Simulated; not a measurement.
# In5CoSe, a composed functional: a self-consistent calculation at fixed positions

Program: an electronic-structure code (development build), plane waves with its own PAW datasets. The cell is a known structure type with other elements put in, at an estimated volume. It was generated, and needn't be a real material.

## Input

Lengths are in Å, energies in eV and positions fractional. Keys for the starting density, mixing and convergence are left out.

```yaml
crystal:
  lattice:
    - [4.56081639, 0.0, 0.0]
    - [0.0, 4.56081639, 0.0]
    - [0.0, 0.0, 7.43351888]
  atoms:
    - { symbol: In, position: [0.0, 0.5, 0.3051] }
    - { symbol: In, position: [0.5, 0.0, 0.3051] }
    - { symbol: In, position: [0.0, 0.5, 0.6949] }
    - { symbol: In, position: [0.5, 0.0, 0.6949] }
    - { symbol: Co, position: [0.0, 0.0, 0.5] }
    - { symbol: In, position: [0.5, 0.5, 0.0] }
    - { symbol: Se, position: [0.0, 0.0, 0.0] }
kpoints:
  mp_grid: { grid: [4, 4, 3], shift: [0.5, 0.5, 0.0] }
magnetization:
  spin_polarized: false
scf:
  occupations: { method: fermi_dirac }
  lower_state_search: "off"
hamiltonian:
  pseudopotentials: { kind: paw }
  xc: { exchange: { b88: 0.44, slater: 0.56 }, correlation: lda }
basis:
  ecutwfc: 420
```

## Result

- Free energy: -38309.3907 eV per cell, -5472.7701 eV per atom (its zero depends on the PAW datasets)
- Energy extrapolated to zero smearing: -38309.3220 eV per cell
- Valence electrons: 98
- k-points at the start of the run: 6
- Spin: not polarised

Electrons near each atom are the smooth valence density's integral over a sphere (radii in Å: In 1.40, Co 1.39, Se 1.40). The spheres may overlap, only waves up to 11 Å⁻¹ are summed, and the values aren't ionic charges.

| Atom | Electrons |
|---|---|
| In 1 | 11.51 |
| In 2 | 11.51 |
| In 3 | 11.51 |
| In 4 | 11.51 |
| Co 5 | 16.67 |
| In 6 | 11.44 |
| Se 7 | 14.89 |

Long-wave Fourier components of the smooth valence density, as its integral over the cell times exp(-iG·r), in electrons:

| h k l | d, Å | Re | Im |
|---|---|---|---|
| 0 0 1 | 7.434 | -5.43 | 0.00 |
| 0 1 0 | 4.561 | 18.3 | 0.00 |
| 1 0 0 | 4.561 | 18.3 | 0.00 |
| 0 1 1 | 3.887 | -10.8 | 0.00 |
| 0 1 -1 | 3.887 | -10.8 | 0.00 |
| 1 0 1 | 3.887 | -10.8 | 0.00 |
| 1 0 -1 | 3.887 | -10.8 | 0.00 |
| 0 0 2 | 3.717 | 7.71 | 0.00 |
| 1 1 0 | 3.225 | 0.50 | 0.00 |
| 1 -1 0 | 3.225 | 0.50 | 0.00 |
| 1 1 1 | 2.959 | 15.9 | 0.00 |
| 1 1 -1 | 2.959 | 15.9 | 0.00 |
| 1 -1 1 | 2.959 | 15.9 | 0.00 |
| 1 -1 -1 | 2.959 | 15.9 | 0.00 |

This state isn't known to be the ground state.
